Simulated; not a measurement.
# Au4Cd4Br4S4, a composed functional: a self-consistent calculation at fixed positions

Program: an electronic-structure code (development build), plane waves with its own PAW datasets. The cell is a known structure type with other elements put in, at an estimated volume. It was generated, and needn't be a real material.

## Input

Lengths are in Å, energies in eV and positions fractional. Keys for the starting density, mixing and convergence are left out.

```yaml
crystal:
  lattice:
    - [8.890548, 0.0, 0.0]
    - [4.445274, -9.067509, 0.0]
    - [0.0, 0.0, -4.552069]
  atoms:
    - { symbol: Au, position: [0.7382, 0.0, 0.5] }
    - { symbol: Au, position: [0.2618, 0.0, 0.5] }
    - { symbol: Au, position: [0.8529, 0.2942, 0.5] }
    - { symbol: Au, position: [0.1471, 0.7058, 0.5] }
    - { symbol: Cd, position: [0.5736, 0.2794, 0.0] }
    - { symbol: Cd, position: [0.4264, 0.7206, 0.0] }
    - { symbol: Cd, position: [0.853, 0.7206, 0.0] }
    - { symbol: Cd, position: [0.147, 0.2794, 0.0] }
    - { symbol: Br, position: [0.7525, 0.495, 0.0] }
    - { symbol: Br, position: [0.2475, 0.505, 0.0] }
    - { symbol: Br, position: [0.5, 0.0, 0.0] }
    - { symbol: Br, position: [0.0, 0.0, 0.0] }
    - { symbol: S, position: [0.6078, 0.2586, 0.5] }
    - { symbol: S, position: [0.3922, 0.7414, 0.5] }
    - { symbol: S, position: [0.8664, 0.7414, 0.5] }
    - { symbol: S, position: [0.1336, 0.2586, 0.5] }
kpoints:
  mp_grid: { grid: [3, 2, 4], shift: [0.5, 0.0, 0.5] }
magnetization:
  spin_polarized: false
scf:
  occupations: { method: fermi_dirac }
  lower_state_search: "off"
hamiltonian:
  pseudopotentials: { kind: paw }
  xc:
    exchange: { pbe: { weight: 1.0, kappa: 1.186, mu: 0.1342 } }
    correlation: pbesol
basis:
  ecutwfc: 420
```

## Result

- Free energy: -99429.2890 eV per cell, -6214.3306 eV per atom (its zero depends on the PAW datasets)
- Energy extrapolated to zero smearing: -99429.2710 eV per cell
- Valence electrons: 208
- k-points at the start of the run: 8
- Spin: not polarised

Electrons near each atom are the smooth valence density's integral over a sphere (radii in Å: Au 1.40, Cd 1.40, Br 1.40, S 1.32). The spheres may overlap, only waves up to 11 Å⁻¹ are summed, and the values aren't ionic charges.

| Atom | Electrons |
|---|---|
| Au 1 | 17.91 |
| Au 2 | 17.91 |
| Au 3 | 17.92 |
| Au 4 | 17.92 |
| Cd 5 | 18.85 |
| Cd 6 | 18.85 |
| Cd 7 | 18.85 |
| Cd 8 | 18.85 |
| Br 9 | 6.10 |
| Br 10 | 6.10 |
| Br 11 | 6.04 |
| Br 12 | 5.99 |
| S 13 | 5.69 |
| S 14 | 5.69 |
| S 15 | 5.69 |
| S 16 | 5.69 |

Long-wave Fourier components of the smooth valence density, as its integral over the cell times exp(-iG·r), in electrons:

| h k l | d, Å | Re | Im |
|---|---|---|---|
| 0 1 0 | 9.068 | 11.1 | 0.00 |
| 1 0 0 | 7.983 | 6.84 | 0.00 |
| 1 1 0 | 7.983 | 6.84 | 0.00 |
| 1 2 0 | 4.999 | -17.5 | 0.00 |
| 1 -1 0 | 4.999 | -17.5 | 0.00 |
| 0 0 1 | 4.552 | 6.96 | 0.00 |
| 0 2 0 | 4.534 | -53.8 | 0.00 |
| 2 1 0 | 4.445 | -55.1 | 0.00 |
| 0 1 1 | 4.068 | -31.5 | 0.00 |
| 0 1 -1 | 4.068 | -31.5 | 0.00 |
| 2 0 0 | 3.991 | -24.9 | 0.00 |
| 2 2 0 | 3.991 | -24.9 | 0.00 |
| 1 0 1 | 3.954 | -23.1 | 0.00 |
| 1 0 -1 | 3.954 | -23.1 | 0.00 |

This state isn't known to be the ground state.
